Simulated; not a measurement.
# Cl6Cm2, PBE +U: a self-consistent calculation at fixed positions

Program: an electronic-structure code (development build), plane waves with its own PAW datasets. The cell is a known structure type with other elements put in, then strained and with its atoms displaced. It was generated, and needn't be a real material.

## Input

Lengths are in Å, energies in eV and positions fractional. Keys for the starting density, mixing and convergence are left out.

```yaml
crystal:
  lattice:
    - [7.406868, 0.055919, -0.170354]
    - [-3.655006, 6.408206, 0.151615]
    - [-0.097246, 0.043793, 4.199624]
  atoms:
    - { symbol: Cl, position: [0.347546, 0.289463, 0.25435] }
    - { symbol: Cl, position: [0.11155, 0.390707, 0.770186] }
    - { symbol: Cl, position: [0.750663, 0.123717, 0.261634] }
    - { symbol: Cl, position: [0.596694, 0.676294, 0.763276] }
    - { symbol: Cl, position: [0.91547, 0.629525, 0.280699] }
    - { symbol: Cl, position: [0.291031, 0.911192, 0.790779] }
    - { symbol: Cm, position: [0.360049, 0.683128, 0.263339], spin: 7.0 }
    - { symbol: Cm, position: [0.66287, 0.337724, 0.748308], spin: -7.0 }
kpoints:
  mp_grid: { grid: [3, 3, 4], shift: [0.0, 0.0, 0.5] }
magnetization:
  spin_polarized: true
scf:
  occupations: { method: gaussian, width: 0.0287 }
hamiltonian:
  pseudopotentials: { kind: paw }
  xc: pbe
  hubbard:
    projectors: all-electron-ortho-atomic
    sites: [{ species: Cm, l: f, u_eff: 4.22 }]
    double_counting: amf
basis:
  ecutwfc: 420
```

## Result

- Free energy: -38887.6985 eV per cell, -4860.9623 eV per atom (its zero depends on the PAW datasets)
- Energy extrapolated to zero smearing: -38887.6985 eV per cell
- Valence electrons: 78
- k-points at the start of the run: 18
- Spin: collinear
- Total spin moment of the cell: about 0.0 μB

Electrons near each atom are the smooth valence density's integral over a sphere (radii in Å: Cl 1.28, Cm 1.40). The spheres may overlap, only waves up to 11 Å⁻¹ are summed, and the values aren't ionic charges. The spin moments are the program's own, from other spheres that don't overlap.

| Atom | Electrons | Spin moment, μB |
|---|---|---|
| Cl 1 | 6.23 | 0.00 |
| Cl 2 | 6.24 | 0.01 |
| Cl 3 | 6.22 | 0.00 |
| Cl 4 | 6.32 | 0.00 |
| Cl 5 | 6.23 | 0.00 |
| Cl 6 | 6.24 | 0.00 |
| Cm 7 | 15.19 | 0.93 |
| Cm 8 | 15.14 | -0.94 |

Long-wave Fourier components of the smooth valence density, as its integral over the cell times exp(-iG·r), in electrons:

| h k l | d, Å | Re | Im |
|---|---|---|---|
| 1 0 0 | 6.460 | -17.5 | -0.94 |
| 0 1 0 | 6.434 | -17.6 | -0.05 |
| 1 -1 0 | 6.372 | -13.6 | 1.08 |
| 0 0 1 | 4.196 | -0.33 | -0.07 |
| 1 1 0 | 3.737 | 14.6 | -3.88 |
| 2 -1 0 | 3.700 | 12.6 | -3.37 |
| 1 -2 0 | 3.686 | 9.96 | 0.32 |
| 1 -1 -1 | 3.588 | -13.5 | 0.15 |
| 1 0 -1 | 3.567 | 10.4 | -0.05 |
| 0 1 1 | 3.549 | 13.1 | -2.51 |
| 0 1 -1 | 3.481 | -10.6 | 1.61 |
| 1 0 1 | 3.472 | -10.5 | -2.39 |
| 1 -1 1 | 3.426 | 13.4 | -0.39 |
| 2 0 0 | 3.230 | -11.1 | 2.57 |

This state isn't known to be the ground state. An open f shell has many self-consistent states, and a run often ends in a higher one.
